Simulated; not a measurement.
# Pd2Cl4, PBE +U: a self-consistent calculation at fixed positions

Program: an electronic-structure code (development build), plane waves with its own PAW datasets. The cell is a known structure type with other elements put in, at an estimated volume. It was generated, and needn't be a real material.

## Input

Lengths are in Å, energies in eV and positions fractional. Keys for the starting density, mixing and convergence are left out.

```yaml
crystal:
  lattice:
    - [6.07317988, 0.0, 0.0]
    - [0.0, 6.07317988, 0.0]
    - [0.0, 0.0, 3.99221498]
  atoms:
    - { symbol: Pd, position: [0.0, 0.0, 0.0], spin: 2.0 }
    - { symbol: Pd, position: [0.5, 0.5, 0.5], spin: -2.0 }
    - { symbol: Cl, position: [0.304, 0.304, 0.0] }
    - { symbol: Cl, position: [0.696, 0.696, 0.0] }
    - { symbol: Cl, position: [0.804, 0.196, 0.5] }
    - { symbol: Cl, position: [0.196, 0.804, 0.5] }
kpoints:
  mp_grid: { grid: [3, 3, 5], shift: [0.5, 0.5, 0.5] }
magnetization:
  spin_polarized: true
scf:
  occupations: { method: fermi_dirac, width: 0.0359 }
hamiltonian:
  pseudopotentials: { kind: paw }
  xc: pbe
  hubbard:
    projectors: all-electron-ortho-atomic
    sites: [{ species: Pd, l: d, u_eff: 1.08 }]
basis:
  ecutwfc: 420
```

## Result

- Free energy: -18264.8408 eV per cell, -3044.1401 eV per atom (its zero depends on the PAW datasets)
- Energy extrapolated to zero smearing: -18264.8366 eV per cell
- Valence electrons: 64
- k-points at the start of the run: 12
- Spin: collinear
- Total spin moment of the cell: about 0.0 μB

Electrons near each atom are the smooth valence density's integral over a sphere (radii in Å: Pd 1.40, Cl 1.28). The spheres may overlap, only waves up to 11 Å⁻¹ are summed, and the values aren't ionic charges. The spin moments are the program's own, from other spheres that don't overlap.

| Atom | Electrons | Spin moment, μB |
|---|---|---|
| Pd 1 | 16.87 | 0.90 |
| Pd 2 | 16.87 | -0.90 |
| Cl 3 | 6.13 | -0.09 |
| Cl 4 | 6.13 | -0.09 |
| Cl 5 | 6.13 | 0.09 |
| Cl 6 | 6.13 | 0.09 |

Long-wave Fourier components of the smooth valence density, as its integral over the cell times exp(-iG·r), in electrons:

| h k l | d, Å | Re | Im |
|---|---|---|---|
| 1 1 0 | 4.294 | 30.4 | 0.00 |
| 1 -1 0 | 4.294 | 30.4 | 0.00 |
| 0 1 1 | 3.336 | 19.6 | 0.00 |
| 0 1 -1 | 3.336 | 19.6 | 0.00 |
| 1 0 1 | 3.336 | 19.6 | 0.00 |
| 1 0 -1 | 3.336 | 19.6 | 0.00 |
| 0 2 0 | 3.037 | 12.5 | 0.00 |
| 2 0 0 | 3.037 | 12.5 | 0.00 |
| 1 1 1 | 2.924 | -11.9 | 0.00 |
| 1 1 -1 | 2.924 | -11.9 | 0.00 |
| 1 -1 1 | 2.924 | 11.9 | 0.00 |
| 1 -1 -1 | 2.924 | 11.9 | 0.00 |
| 1 2 0 | 2.716 | 7.05 | 0.00 |
| 1 -2 0 | 2.716 | -7.05 | 0.00 |

This state isn't known to be the ground state.
